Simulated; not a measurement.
# Sc3SnB, r2SCAN: a self-consistent calculation at fixed positions

Program: an electronic-structure code (development build), plane waves with its own PAW datasets. The cell is strained, with displaced atoms. It was generated, and needn't be a real material.

## Input

Lengths are in Å, energies in eV and positions fractional. Keys for the starting density, mixing and convergence are left out.

```yaml
crystal:
  lattice:
    - [4.63099, -0.008002, 0.110484]
    - [-0.008002, 4.511388, -0.081786]
    - [0.110484, -0.081786, 4.639257]
  atoms:
    - { symbol: Sc, position: [0.00665, 0.487143, 0.509903] }
    - { symbol: Sc, position: [0.515259, 0.978345, 0.549777] }
    - { symbol: Sc, position: [0.549172, 0.493882, 0.981135] }
    - { symbol: Sn, position: [0.990281, 0.015748, 0.028542] }
    - { symbol: B, position: [0.518346, 0.483647, 0.471376] }
kpoints:
  mp_grid: { grid: [4, 4, 4], shift: [0.0, 0.5, 0.0] }
magnetization:
  spin_polarized: false
scf:
  occupations: { method: fermi_dirac }
  lower_state_search: "off"
hamiltonian:
  pseudopotentials: { kind: paw }
  xc: r2scan
basis:
  ecutwfc: 500
```

## Result

- Free energy: -12619.8623 eV per cell, -2523.9725 eV per atom (its zero depends on the PAW datasets)
- Energy extrapolated to zero smearing: -12619.8421 eV per cell
- Valence electrons: 50
- k-points at the start of the run: 32
- Spin: not polarised

Electrons near each atom are the smooth valence density's integral over a sphere (radii in Å: Sc 1.40, Sn 1.40, B 1.15). The spheres may overlap, only waves up to 11 Å⁻¹ are summed, and the values aren't ionic charges.

| Atom | Electrons |
|---|---|
| Sc 1 | 9.62 |
| Sc 2 | 9.67 |
| Sc 3 | 9.65 |
| Sn 4 | 12.37 |
| B 5 | 3.01 |

Long-wave Fourier components of the smooth valence density, as its integral over the cell times exp(-iG·r), in electrons:

| h k l | d, Å | Re | Im |
|---|---|---|---|
| 0 0 1 | 4.633 | 0.35 | 1.74 |
| 1 0 0 | 4.627 | 0.54 | 3.99 |
| 0 1 0 | 4.509 | 0.03 | -1.17 |
| 1 0 1 | 3.355 | 3.52 | -1.70 |
| 0 1 -1 | 3.291 | 4.51 | -0.85 |
| 1 -1 0 | 3.233 | 3.51 | 1.10 |
| 1 1 0 | 3.226 | 3.58 | -2.69 |
| 1 0 -1 | 3.199 | 3.92 | 5.59 |
| 0 1 1 | 3.175 | 3.54 | -1.67 |
| 1 -1 1 | 2.728 | 22.4 | -5.48 |
| 1 1 1 | 2.657 | 22.5 | -4.24 |
| 1 1 -1 | 2.638 | 22.0 | 1.62 |
| 1 -1 -1 | 2.581 | 21.4 | 0.42 |
| 0 0 2 | 2.317 | 20.1 | -4.29 |

This state isn't known to be the ground state.
